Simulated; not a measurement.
# KBr3, LDA with spin-orbit coupling: a self-consistent calculation at fixed positions

Program: an electronic-structure code (development build), plane waves with its own PAW datasets. The cell is a known structure type with other elements put in, at an estimated volume. It was generated, and needn't be a real material.

## Input

Lengths are in Å, energies in eV and positions fractional. Keys for the starting density, mixing and convergence are left out.

```yaml
crystal:
  lattice:
    - [5.029943, 0.0, 0.0]
    - [0.0, 5.029943, 0.0]
    - [0.0, 0.0, 5.029943]
  atoms:
    - { symbol: K, position: [0.0, 0.0, 0.0] }
    - { symbol: Br, position: [0.0, 0.5, 0.5] }
    - { symbol: Br, position: [0.5, 0.0, 0.5] }
    - { symbol: Br, position: [0.5, 0.5, 0.0] }
kpoints:
  mp_grid: { grid: [4, 4, 4], shift: [0.0, 0.0, 0.0] }
magnetization:
  noncollinear: true
  spin_orbit: true
scf:
  occupations: { method: fermi_dirac }
hamiltonian:
  pseudopotentials: { kind: paw_fr }
  xc: lda
basis:
  ecutwfc: 420
```

## Result

- Free energy: -9581.0913 eV per cell, -2395.2728 eV per atom (its zero depends on the PAW datasets)
- Energy extrapolated to zero smearing: -9580.9903 eV per cell
- Valence electrons: 30
- k-points at the start of the run: 10
- Spin: spinor wavefunctions, with every site's spin moment under 0.01 μB

Electrons near each atom are the smooth valence density's integral over a sphere (radii in Å: K 1.40, Br 1.40). The spheres may overlap, only waves up to 11 Å⁻¹ are summed, and the values aren't ionic charges.

| Atom | Electrons |
|---|---|
| K 1 | 7.79 |
| Br 2 | 5.82 |
| Br 3 | 5.82 |
| Br 4 | 5.82 |

Long-wave Fourier components of the smooth valence density, as its integral over the cell times exp(-iG·r), in electrons:

| h k l | d, Å | Re | Im |
|---|---|---|---|
| 0 0 1 | 5.030 | 1.84 | 0.00 |
| 0 1 0 | 5.030 | 1.84 | 0.00 |
| 1 0 0 | 5.030 | 1.84 | 0.00 |
| 0 1 1 | 3.557 | 2.04 | 0.00 |
| 0 1 -1 | 3.557 | 2.04 | 0.00 |
| 1 0 1 | 3.557 | 2.04 | 0.00 |
| 1 0 -1 | 3.557 | 2.04 | 0.00 |
| 1 1 0 | 3.557 | 2.04 | 0.00 |
| 1 -1 0 | 3.557 | 2.04 | 0.00 |
| 1 1 1 | 2.904 | 12.7 | 0.00 |
| 1 1 -1 | 2.904 | 12.7 | 0.00 |
| 1 -1 1 | 2.904 | 12.7 | 0.00 |
| 1 -1 -1 | 2.904 | 12.7 | 0.00 |
| 0 0 2 | 2.515 | 9.74 | 0.00 |

This state isn't known to be the ground state.
